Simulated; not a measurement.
# Cl2Ag5S4P, PBE: a self-consistent calculation at fixed positions

Program: an electronic-structure code (development build), plane waves with its own PAW datasets. The cell is strained, with displaced atoms. It was generated, and needn't be a real material.

## Input

Lengths are in Å, energies in eV and positions fractional. Keys for the starting density, mixing and convergence are left out.

```yaml
crystal:
  lattice:
    - [-7.242056, 0.007466, -0.008603]
    - [0.007266, 0.025255, 6.185809]
    - [-0.001981, 5.476938, 3.115389]
  atoms:
    - { symbol: Cl, position: [0.504734, 0.296933, 0.615424] }
    - { symbol: Cl, position: [0.501737, 0.917372, 0.343787] }
    - { symbol: Ag, position: [0.806169, 0.695562, 0.362344] }
    - { symbol: Ag, position: [0.235156, 0.056666, 0.636239] }
    - { symbol: Ag, position: [0.211647, 0.686728, 0.386849] }
    - { symbol: Ag, position: [0.763734, 0.077016, 0.595722] }
    - { symbol: S, position: [0.983989, 0.125327, 0.303882] }
    - { symbol: S, position: [0.987157, 0.408884, 0.678753] }
    - { symbol: Ag, position: [0.501073, 0.45698, 0.988196] }
    - { symbol: S, position: [0.762281, 0.675059, 0.985528] }
    - { symbol: S, position: [0.224145, 0.611344, 0.006574] }
    - { symbol: P, position: [0.99166, 0.422197, 0.024395] }
kpoints:
  mp_grid: { grid: [3, 4, 4], shift: [0.0, 0.0, 0.5] }
magnetization:
  spin_polarized: false
scf:
  occupations: { method: fermi_dirac }
  lower_state_search: "off"
hamiltonian:
  pseudopotentials: { kind: paw }
  xc: pbe
basis:
  ecutwfc: 420
```

## Result

- Free energy: -44477.0738 eV per cell, -3706.4228 eV per atom (its zero depends on the PAW datasets)
- Energy extrapolated to zero smearing: -44477.0738 eV per cell
- Valence electrons: 138
- k-points at the start of the run: 24
- Spin: not polarised

Electrons near each atom are the smooth valence density's integral over a sphere (radii in Å: Cl 1.28, Ag 1.40, S 1.32, P 1.39). The spheres may overlap, only waves up to 11 Å⁻¹ are summed, and the values aren't ionic charges.

| Atom | Electrons |
|---|---|
| Cl 1 | 6.30 |
| Cl 2 | 6.24 |
| Ag 3 | 18.15 |
| Ag 4 | 17.99 |
| Ag 5 | 18.05 |
| Ag 6 | 18.19 |
| S 7 | 5.88 |
| S 8 | 5.49 |
| Ag 9 | 18.16 |
| S 10 | 5.51 |
| S 11 | 5.67 |
| P 12 | 5.71 |

Long-wave Fourier components of the smooth valence density, as its integral over the cell times exp(-iG·r), in electrons:

| h k l | d, Å | Re | Im |
|---|---|---|---|
| 1 0 0 | 7.242 | -0.96 | 1.00 |
| 0 0 1 | 5.464 | -29.5 | -1.75 |
| 0 1 1 | 5.402 | -3.78 | 10.0 |
| 0 1 0 | 5.364 | -3.86 | 9.98 |
| 1 0 1 | 4.366 | -12.6 | -6.27 |
| 1 0 -1 | 4.357 | -19.9 | 4.70 |
| 1 -1 -1 | 4.332 | 15.2 | -3.57 |
| 1 1 1 | 4.328 | 13.1 | 1.47 |
| 1 -1 0 | 4.317 | 5.83 | -6.88 |
| 1 1 0 | 4.304 | 9.07 | 9.18 |
| 2 0 0 | 3.621 | -25.9 | 2.77 |
| 0 1 2 | 3.150 | -55.9 | -26.7 |
| 0 1 -1 | 3.128 | -56.1 | -20.5 |
| 0 2 1 | 3.093 | 9.04 | 49.2 |

This state isn't known to be the ground state.
